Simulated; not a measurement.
# Si4Hf4Pt4, a composed functional: a self-consistent calculation at fixed positions

Program: an electronic-structure code (development build), plane waves with its own PAW datasets. The cell is disordered. It was generated, and needn't be a real material.

## Input

Lengths are in Å, energies in eV and positions fractional. Keys for the starting density, mixing and convergence are left out.

```yaml
crystal:
  lattice:
    - [5.624748, 1.000526, -1.125007]
    - [-0.775194, 5.850018, 1.062614]
    - [0.467487, -0.462452, 6.007079]
  atoms:
    - { symbol: Si, position: [0.816316, 0.292344, 0.141251] }
    - { symbol: Si, position: [0.685264, 0.921214, 0.578567] }
    - { symbol: Si, position: [0.194957, 0.210758, 0.213544] }
    - { symbol: Si, position: [0.4289, 0.847999, 0.287812] }
    - { symbol: Hf, position: [0.130071, 0.935085, 0.55865] }
    - { symbol: Hf, position: [0.578578, 0.600009, 0.867236] }
    - { symbol: Hf, position: [0.459954, 0.113998, 0.917988] }
    - { symbol: Hf, position: [0.563244, 0.341011, 0.462386] }
    - { symbol: Pt, position: [0.994007, 0.353046, 0.739047] }
    - { symbol: Pt, position: [0.150803, 0.739906, 0.993896] }
    - { symbol: Pt, position: [0.07203, 0.537774, 0.362785] }
    - { symbol: Pt, position: [0.808827, 0.859034, 0.17943] }
kpoints:
  mp_grid: { grid: [3, 3, 3], shift: [0.0, 0.5, 0.5] }
magnetization:
  spin_polarized: false
scf:
  occupations: { method: fermi_dirac }
  lower_state_search: "off"
hamiltonian:
  pseudopotentials: { kind: paw }
  xc: { exchange: { b88: 0.17, slater: 0.83 }, correlation: lda }
basis:
  ecutwfc: 420
```

## Result

- Free energy: -113879.5994 eV per cell, -9489.9666 eV per atom (its zero depends on the PAW datasets)
- Energy extrapolated to zero smearing: -113879.4470 eV per cell
- Valence electrons: 192
- k-points at the start of the run: 14
- Spin: not polarised

Electrons near each atom are the smooth valence density's integral over a sphere (radii in Å: Si 1.40, Hf 1.40, Pt 1.40). The spheres may overlap, only waves up to 11 Å⁻¹ are summed, and the values aren't ionic charges.

| Atom | Electrons |
|---|---|
| Si 1 | 3.86 |
| Si 2 | 3.72 |
| Si 3 | 3.92 |
| Si 4 | 3.99 |
| Hf 5 | 24.19 |
| Hf 6 | 24.08 |
| Hf 7 | 24.24 |
| Hf 8 | 24.10 |
| Pt 9 | 16.96 |
| Pt 10 | 17.24 |
| Pt 11 | 17.40 |
| Pt 12 | 17.38 |

Long-wave Fourier components of the smooth valence density, as the integral over the cell of the density times exp(-iG·r), in electrons:

| h k l | d, Å | Re | Im |
|---|---|---|---|
| 0 1 0 | 5.970 | -4.08 | 5.21 |
| 0 0 1 | 5.965 | 2.01 | 15.1 |
| 1 0 0 | 5.772 | -5.15 | -5.75 |
| 1 0 -1 | 4.452 | -29.1 | 19.8 |
| 0 1 1 | 4.432 | 16.5 | 18.2 |
| 1 1 0 | 4.193 | 9.73 | 9.01 |
| 1 -1 0 | 4.107 | -2.93 | -39.8 |
| 0 1 -1 | 4.035 | -5.08 | 20.8 |
| 1 0 1 | 3.899 | -13.8 | -7.38 |
| 1 -1 -1 | 3.664 | -8.00 | 12.9 |
| 1 1 -1 | 3.480 | -60.9 | -7.26 |
| 1 1 1 | 3.383 | 9.70 | 5.45 |
| 1 -1 1 | 3.158 | 0.95 | 15.5 |
| 0 2 0 | 2.985 | 4.50 | 11.6 |

This state isn't known to be the ground state.
